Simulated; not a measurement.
# InHO, PBE: a self-consistent calculation at fixed positions

Program: an electronic-structure code (development build), plane waves with its own PAW datasets. The system is an isolated atom, molecule or cluster in a periodic box.

## Input

Lengths are in Å, energies in eV and positions fractional. Keys for the starting density, mixing and convergence are left out.

```yaml
crystal:
  lattice:
    - [12.648949, 0.0, 0.0]
    - [0.0, 12.841586, 0.0]
    - [0.0, 0.0, 14.236298]
  atoms:
    - { symbol: In, position: [0.532548362, 0.454730668, 0.496703171] }
    - { symbol: H, position: [0.538344033, 0.545269332, 0.58981873] }
    - { symbol: O, position: [0.461655967, 0.523912338, 0.41018127] }
kpoints:
  mp_grid: { grid: [1, 1, 1], shift: [0.0, 0.0, 0.0] }
magnetization:
  spin_polarized: false
scf:
  occupations: { method: fermi_dirac }
  lower_state_search: "off"
hamiltonian:
  pseudopotentials: { kind: paw }
  xc: pbe
basis:
  ecutwfc: 420
```

## Result

- Free energy: -6176.0934 eV per cell, -2058.6978 eV per atom (its zero depends on the PAW datasets)
- Energy extrapolated to zero smearing: -6176.0910 eV per cell
- Valence electrons: 20
- k-points at the start of the run: 1
- Spin: not polarised

Electrons near each atom are the smooth valence density's integral over a sphere (radii in Å: In 1.40, H 0.66, O 0.95). The spheres may overlap, only waves up to 11 Å⁻¹ are summed, and the values aren't ionic charges.

| Atom | Electrons |
|---|---|
| In 1 | 11.96 |
| H 2 | 0.58 |
| O 3 | 5.56 |

Long-wave Fourier components of the smooth valence density, as its integral over the cell times exp(-iG·r), in electrons:

| h k l | d, Å | Re | Im |
|---|---|---|---|
| 0 0 1 | 14.236 | -18.3 | -3.10 |
| 0 1 0 | 12.842 | -18.8 | -2.11 |
| 1 0 0 | 12.649 | -18.9 | 1.16 |
| 0 1 1 | 9.535 | 17.6 | 5.24 |
| 0 1 -1 | 9.535 | 17.0 | -0.78 |
| 1 0 1 | 9.456 | 16.5 | 1.64 |
| 1 0 -1 | 9.456 | 18.3 | -4.27 |
| 1 1 0 | 9.011 | 18.7 | 0.97 |
| 1 -1 0 | 9.011 | 17.0 | -3.02 |
| 1 1 1 | 7.614 | -16.5 | -3.95 |
| 1 1 -1 | 7.614 | -17.7 | 2.07 |
| 1 -1 1 | 7.614 | -14.4 | 0.58 |
| 1 -1 -1 | 7.614 | -16.8 | 6.00 |
| 0 0 2 | 7.118 | 14.1 | 5.01 |

This state isn't known to be the ground state.
